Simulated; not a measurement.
# Ni2Se2Tl, PBE with spin-orbit coupling: a self-consistent calculation at fixed positions

Program: an electronic-structure code (development build), plane waves with its own PAW datasets. The cell is strained, with displaced atoms. It was generated, and needn't be a real material.

## Input

Lengths are in Å, energies in eV and positions fractional. Keys for the starting density, mixing and convergence are left out.

```yaml
crystal:
  lattice:
    - [-0.012442, 4.015444, -0.039606]
    - [3.888991, -0.012442, 0.10932]
    - [1.748676, 2.070192, -6.830489]
  atoms:
    - { symbol: Ni, position: [0.733317, 0.274217, 0.50513], spin: 2, spin_axis: [0.23797, 0.28172, -0.92952] }
    - { symbol: Ni, position: [0.234936, 0.803179, 0.498493], spin: 2, spin_axis: [0.23797, 0.28172, -0.92952] }
    - { symbol: Se, position: [0.368146, 0.352469, 0.288977] }
    - { symbol: Se, position: [0.624205, 0.594826, 0.720531] }
    - { symbol: Tl, position: [0.985931, 0.979265, 0.003486] }
kpoints:
  mp_grid: { grid: [5, 5, 3], shift: [0.0, 0.0, 0.5] }
magnetization:
  noncollinear: true
  spin_orbit: true
scf:
  occupations: { method: fermi_dirac, width: 0.0761 }
hamiltonian:
  pseudopotentials: { kind: paw_fr }
  xc: pbe
basis:
  ecutwfc: 420
```

## Result

- Free energy: -34099.2380 eV per cell, -6819.8476 eV per atom (its zero depends on the PAW datasets)
- Energy extrapolated to zero smearing: -34099.1810 eV per cell
- Valence electrons: 81
- k-points at the start of the run: 75
- Spin: spinor wavefunctions, with every site's spin moment under 0.01 μB

Electrons near each atom are the smooth valence density's integral over a sphere (radii in Å: Ni 1.38, Se 1.40, Tl 1.40). The spheres may overlap, only waves up to 11 Å⁻¹ are summed, and the values aren't ionic charges.

| Atom | Electrons |
|---|---|
| Ni 1 | 17.66 |
| Ni 2 | 17.53 |
| Se 3 | 15.07 |
| Se 4 | 15.10 |
| Tl 5 | 11.14 |

Long-wave Fourier components of the smooth valence density, as the integral over the cell of the density times exp(-iG·r), in electrons:

| h k l | d, Å | Re | Im |
|---|---|---|---|
| 0 0 1 | 6.856 | -28.9 | 0.33 |
| 1 0 1 | 3.874 | -5.73 | 0.60 |
| 1 0 0 | 3.833 | -8.85 | 0.33 |
| 0 1 0 | 3.793 | -6.58 | -2.49 |
| 0 1 1 | 3.684 | -6.27 | -0.28 |
| 0 0 2 | 3.428 | 15.3 | 0.28 |
| 1 0 2 | 3.046 | 28.4 | -0.34 |
| 0 1 -1 | 3.045 | 21.7 | 5.29 |
| 1 0 -1 | 2.987 | 25.9 | 1.83 |
| 0 1 2 | 2.882 | 27.6 | 2.35 |
| 1 -1 0 | 2.799 | 2.26 | -12.0 |
| 1 1 1 | 2.784 | 0.33 | 8.50 |
| 1 -1 1 | 2.642 | 26.5 | 8.48 |
| 1 1 0 | 2.603 | 30.6 | -2.33 |

This state isn't known to be the ground state.
